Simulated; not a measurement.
# S6NaYRb2, a composed functional: a self-consistent calculation at fixed positions

Program: an electronic-structure code (development build), plane waves with its own PAW datasets. The cell is a known structure type with other elements put in, then strained and with its atoms displaced. It was generated, and needn't be a real material.

## Input

Lengths are in Å, energies in eV and positions fractional. Keys for the starting density, mixing and convergence are left out.

```yaml
crystal:
  lattice:
    - [0.046035, 4.88551, 4.778944]
    - [4.919188, 0.017399, 4.80758]
    - [4.876554, 4.871513, 0.060032]
  atoms:
    - { symbol: S, position: [0.748189, 0.241989, 0.250044] }
    - { symbol: S, position: [0.243511, 0.762184, 0.23855] }
    - { symbol: S, position: [0.249572, 0.760786, 0.749822] }
    - { symbol: S, position: [0.754015, 0.243411, 0.750626] }
    - { symbol: S, position: [0.241349, 0.249443, 0.751798] }
    - { symbol: S, position: [0.760034, 0.760081, 0.243038] }
    - { symbol: Na, position: [0.506502, 0.497242, 0.496838] }
    - { symbol: "Y", position: [0.991503, 0.004482, 0.003258] }
    - { symbol: Rb, position: [0.244059, 0.25735, 0.243138] }
    - { symbol: Rb, position: [0.756885, 0.740211, 0.748909] }
kpoints:
  mp_grid: { grid: [3, 3, 3], shift: [0.0, 0.5, 0.0] }
magnetization:
  spin_polarized: false
scf:
  occupations: { method: fermi_dirac }
  lower_state_search: "off"
hamiltonian:
  pseudopotentials: { kind: paw }
  xc: { exchange: r2scan, correlation: pbe }
basis:
  ecutwfc: 500
```

## Result

- Free energy: -17341.2610 eV per cell, -1734.1261 eV per atom (its zero depends on the PAW datasets)
- Energy extrapolated to zero smearing: -17341.0750 eV per cell
- Valence electrons: 74
- k-points at the start of the run: 14
- Spin: not polarised

Electrons near each atom are the smooth valence density's integral over a sphere (radii in Å: S 1.32, Na 1.40, Y 1.40, Rb 1.40). The spheres may overlap, only waves up to 11 Å⁻¹ are summed, and the values aren't ionic charges.

| Atom | Electrons |
|---|---|
| S 1 | 5.26 |
| S 2 | 5.22 |
| S 3 | 5.20 |
| S 4 | 5.23 |
| S 5 | 5.23 |
| S 6 | 5.30 |
| Na 7 | 8.84 |
| Y 8 | 9.80 |
| Rb 9 | 7.50 |
| Rb 10 | 7.50 |

Long-wave Fourier components of the smooth valence density, as its integral over the cell times exp(-iG·r), in electrons:

| h k l | d, Å | Re | Im |
|---|---|---|---|
| 1 1 1 | 5.631 | 1.84 | 0.06 |
| 0 1 0 | 5.604 | 1.27 | -0.42 |
| 1 0 0 | 5.559 | 1.92 | 0.80 |
| 0 0 1 | 5.538 | 1.40 | -0.32 |
| 0 1 1 | 4.874 | 11.8 | -0.42 |
| 1 0 1 | 4.870 | 11.8 | -0.38 |
| 1 1 0 | 4.763 | 11.7 | 0.16 |
| 1 1 2 | 3.446 | 16.5 | 0.17 |
| 1 -1 0 | 3.444 | 16.5 | -0.11 |
| 1 2 1 | 3.438 | 16.6 | 0.73 |
| 2 1 1 | 3.416 | 16.5 | 0.28 |
| 0 1 -1 | 3.394 | 16.4 | 0.34 |
| 1 0 -1 | 3.376 | 16.3 | -0.31 |
| 1 2 2 | 2.950 | -1.97 | -0.45 |

This state isn't known to be the ground state.
